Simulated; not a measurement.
# Co2C2N6, PBE: a self-consistent calculation at fixed positions

Program: an electronic-structure code (development build), plane waves with its own PAW datasets. The cell is a known structure type with other elements put in, at an estimated volume. It was generated, and needn't be a real material.

## Input

Lengths are in Å, energies in eV and positions fractional. Keys for the starting density, mixing and convergence are left out.

```yaml
crystal:
  lattice:
    - [4.755828, 0.0, 0.0]
    - [-2.377914, 4.118671, 0.0]
    - [0.0, -2.745777, 5.088271]
  atoms:
    - { symbol: Co, position: [0.0, 0.0, 0.0] }
    - { symbol: Co, position: [0.5, 0.0, 0.5] }
    - { symbol: C, position: [0.25, 0.5, 0.75] }
    - { symbol: C, position: [0.75, 0.5, 0.25] }
    - { symbol: "N", position: [0.9734, 0.2234, 0.75] }
    - { symbol: "N", position: [0.5266, 0.5, 0.75] }
    - { symbol: "N", position: [0.25, 0.7766, 0.75] }
    - { symbol: "N", position: [0.0266, 0.7766, 0.25] }
    - { symbol: "N", position: [0.4734, 0.5, 0.25] }
    - { symbol: "N", position: [0.75, 0.2234, 0.25] }
kpoints:
  mp_grid: { grid: [5, 5, 4], shift: [0.0, 0.5, 0.5] }
magnetization:
  spin_polarized: false
scf:
  occupations: { method: fermi_dirac }
  lower_state_search: "off"
hamiltonian:
  pseudopotentials: { kind: paw }
  xc: pbe
basis:
  ecutwfc: 420
```

## Result

- Free energy: -13049.5272 eV per cell, -1304.9527 eV per atom (its zero depends on the PAW datasets)
- Energy extrapolated to zero smearing: -13049.4081 eV per cell
- Valence electrons: 72
- k-points at the start of the run: 30
- Spin: not polarised

Electrons near each atom are the smooth valence density's integral over a sphere (radii in Å: Co 1.39, C 1.06, N 1.02). The spheres may overlap, only waves up to 11 Å⁻¹ are summed, and the values aren't ionic charges.

| Atom | Electrons |
|---|---|
| Co 1 | 16.51 |
| Co 2 | 16.51 |
| C 3 | 5.54 |
| C 4 | 5.54 |
| N 5 | 5.03 |
| N 6 | 5.03 |
| N 7 | 5.03 |
| N 8 | 5.03 |
| N 9 | 5.03 |
| N 10 | 5.03 |

Long-wave Fourier components of the smooth valence density, as its integral over the cell times exp(-iG·r), in electrons:

| h k l | d, Å | Re | Im |
|---|---|---|---|
| 0 1 0 | 3.625 | 17.0 | 0.00 |
| 1 0 -1 | 3.625 | 17.0 | 0.00 |
| 1 -1 1 | 3.625 | 17.0 | 0.00 |
| 0 1 -2 | 2.799 | 32.0 | 0.00 |
| 1 0 1 | 2.799 | 32.0 | 0.00 |
| 1 -1 -1 | 2.799 | 32.0 | 0.00 |
| 0 0 2 | 2.544 | 2.07 | 0.00 |
| 1 1 -1 | 2.378 | 18.2 | 0.00 |
| 1 -2 1 | 2.378 | 18.2 | 0.00 |
| 2 -1 0 | 2.378 | 18.2 | 0.00 |
| 1 1 0 | 2.154 | 10.6 | 0.00 |
| 1 -2 0 | 2.154 | -10.6 | 0.00 |
| 1 1 -2 | 2.154 | -10.6 | 0.00 |
| 1 -2 2 | 2.154 | 10.6 | 0.00 |

This state isn't known to be the ground state.
